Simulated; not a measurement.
# SrCl2NdSi2Ru2, r2SCAN: a self-consistent calculation at fixed positions

Program: an electronic-structure code (development build), plane waves with its own PAW datasets. The cell is a stack of two films. It was generated, and needn't be a real material.

## Input

Lengths are in Å, energies in eV and positions fractional. Keys for the starting density, mixing and convergence are left out.

```yaml
crystal:
  lattice:
    - [4.484304, 0.048611, -0.014732]
    - [2.293165, 4.768772, -0.004337]
    - [-0.028095, 0.005505, 8.542414]
  atoms:
    - { symbol: Sr, position: [0.793603, 0.048684, 0.226047] }
    - { symbol: Cl, position: [0.120371, 0.383571, 0.338725] }
    - { symbol: Cl, position: [0.447193, 0.706639, 0.109409] }
    - { symbol: Nd, position: [0.80316, 0.332951, 0.546018] }
    - { symbol: Si, position: [0.122886, 0.697379, 0.7195] }
    - { symbol: Si, position: [0.345563, 0.269681, 0.841963] }
    - { symbol: Ru, position: [0.920376, 0.06889, 0.88867] }
    - { symbol: Ru, position: [0.523486, 0.904907, 0.669129] }
kpoints:
  mp_grid: { grid: [5, 4, 2], shift: [0.0, 0.0, 0.0] }
magnetization:
  spin_polarized: false
scf:
  occupations: { method: fermi_dirac }
  lower_state_search: standard
hamiltonian:
  pseudopotentials: { kind: paw }
  xc: r2scan
basis:
  ecutwfc: 500
```

## Result

- Free energy: -26129.2365 eV per cell, -3266.1546 eV per atom (its zero depends on the PAW datasets)
- Energy extrapolated to zero smearing: -26129.0213 eV per cell
- Valence electrons: 78
- k-points at the start of the run: 22
- Spin: not polarised

Electrons near each atom are the smooth valence density's integral over a sphere (radii in Å: Sr 1.40, Cl 1.28, Nd 1.40, Si 1.40, Ru 1.40). The spheres may overlap, only waves up to 11 Å⁻¹ are summed, and the values aren't ionic charges.

| Atom | Electrons |
|---|---|
| Sr 1 | 8.06 |
| Cl 2 | 6.41 |
| Cl 3 | 6.23 |
| Nd 4 | 11.69 |
| Si 5 | 3.75 |
| Si 6 | 3.73 |
| Ru 7 | 15.24 |
| Ru 8 | 15.27 |

Long-wave Fourier components of the smooth valence density, as its integral over the cell times exp(-iG·r), in electrons:

| h k l | d, Å | Re | Im |
|---|---|---|---|
| 0 0 1 | 8.542 | -3.63 | 14.4 |
| 0 1 0 | 4.744 | 17.7 | -7.19 |
| 0 0 2 | 4.271 | -6.87 | -4.66 |
| 0 1 1 | 4.150 | 7.29 | 15.7 |
| 0 1 -1 | 4.145 | 11.8 | -7.91 |
| 1 1 0 | 4.088 | 7.60 | -6.76 |
| 1 0 0 | 4.020 | 2.37 | 13.9 |
| 1 1 -1 | 3.695 | 7.00 | 8.44 |
| 1 1 1 | 3.680 | 18.0 | 5.76 |
| 1 0 -1 | 3.647 | 7.99 | 0.63 |
| 1 0 1 | 3.628 | 1.90 | -6.91 |
| 0 1 2 | 3.176 | 4.07 | -5.14 |
| 0 1 -2 | 3.172 | -21.6 | -7.10 |
| 1 1 -2 | 2.961 | 17.8 | -14.8 |

This state isn't known to be the ground state.
